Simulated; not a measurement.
# Si2ClK2Pb2, r2SCAN with spin-orbit coupling: a self-consistent calculation at fixed positions

Program: an electronic-structure code (development build), plane waves with its own PAW datasets. The cell is a known structure type with other elements put in, then strained and with its atoms displaced. It was generated, and needn't be a real material.

## Input

Lengths are in Å, energies in eV and positions fractional. Keys for the starting density, mixing and convergence are left out.

```yaml
crystal:
  lattice:
    - [3.015183, 5.14927, -7.6e-05]
    - [-2.961253, 5.118133, -0.015212]
    - [0.020404, -0.011899, 7.987283]
  atoms:
    - { symbol: Si, position: [0.004306, 0.999209, 0.282492] }
    - { symbol: Si, position: [0.994244, 0.007913, 0.722224] }
    - { symbol: Cl, position: [0.994612, 0.002187, 0.495239] }
    - { symbol: K, position: [0.342025, 0.333807, 0.5003] }
    - { symbol: K, position: [0.671863, 0.662182, 0.501352] }
    - { symbol: Pb, position: [0.33516, 0.329649, 0.991163] }
    - { symbol: Pb, position: [0.668939, 0.670133, 0.996222] }
kpoints:
  mp_grid: { grid: [4, 4, 3], shift: [0.5, 0.0, 0.5] }
magnetization:
  noncollinear: true
  spin_orbit: true
scf:
  occupations: { method: fermi_dirac }
hamiltonian:
  pseudopotentials: { kind: paw_fr }
  xc: r2scan
basis:
  ecutwfc: 500
```

## Result

- Free energy: -29212.2301 eV per cell, -4173.1757 eV per atom (its zero depends on the PAW datasets)
- Energy extrapolated to zero smearing: -29212.1742 eV per cell
- Valence electrons: 61
- k-points at the start of the run: 24
- Spin: spinor wavefunctions, with every site's spin moment under 0.01 μB

Electrons near each atom are the smooth valence density's integral over a sphere (radii in Å: Si 1.40, Cl 1.28, K 1.40, Pb 1.40). The spheres may overlap, only waves up to 11 Å⁻¹ are summed, and the values aren't ionic charges.

| Atom | Electrons |
|---|---|
| Si 1 | 4.19 |
| Si 2 | 3.82 |
| Cl 3 | 7.09 |
| K 4 | 7.82 |
| K 5 | 7.82 |
| Pb 6 | 11.93 |
| Pb 7 | 11.93 |

Long-wave Fourier components of the smooth valence density, as its integral over the cell times exp(-iG·r), in electrons:

| h k l | d, Å | Re | Im |
|---|---|---|---|
| 0 0 1 | 7.987 | 1.98 | 0.92 |
| 1 0 0 | 5.189 | -7.36 | 0.67 |
| 0 1 0 | 5.141 | -7.01 | -0.29 |
| 1 1 0 | 5.133 | -7.37 | 0.36 |
| 1 0 1 | 4.357 | -9.22 | -0.91 |
| 1 0 -1 | 4.345 | -9.40 | 0.26 |
| 0 1 -1 | 4.335 | -9.23 | 0.75 |
| 1 1 -1 | 4.324 | -9.87 | 0.44 |
| 1 1 1 | 4.312 | -10.4 | -0.75 |
| 0 1 1 | 4.312 | -8.47 | -0.39 |
| 0 0 2 | 3.994 | 31.7 | 1.71 |
| 1 0 2 | 3.169 | -11.3 | 0.20 |
| 0 1 -2 | 3.163 | -12.0 | 0.22 |
| 1 0 -2 | 3.160 | -12.3 | 0.77 |

This state isn't known to be the ground state.
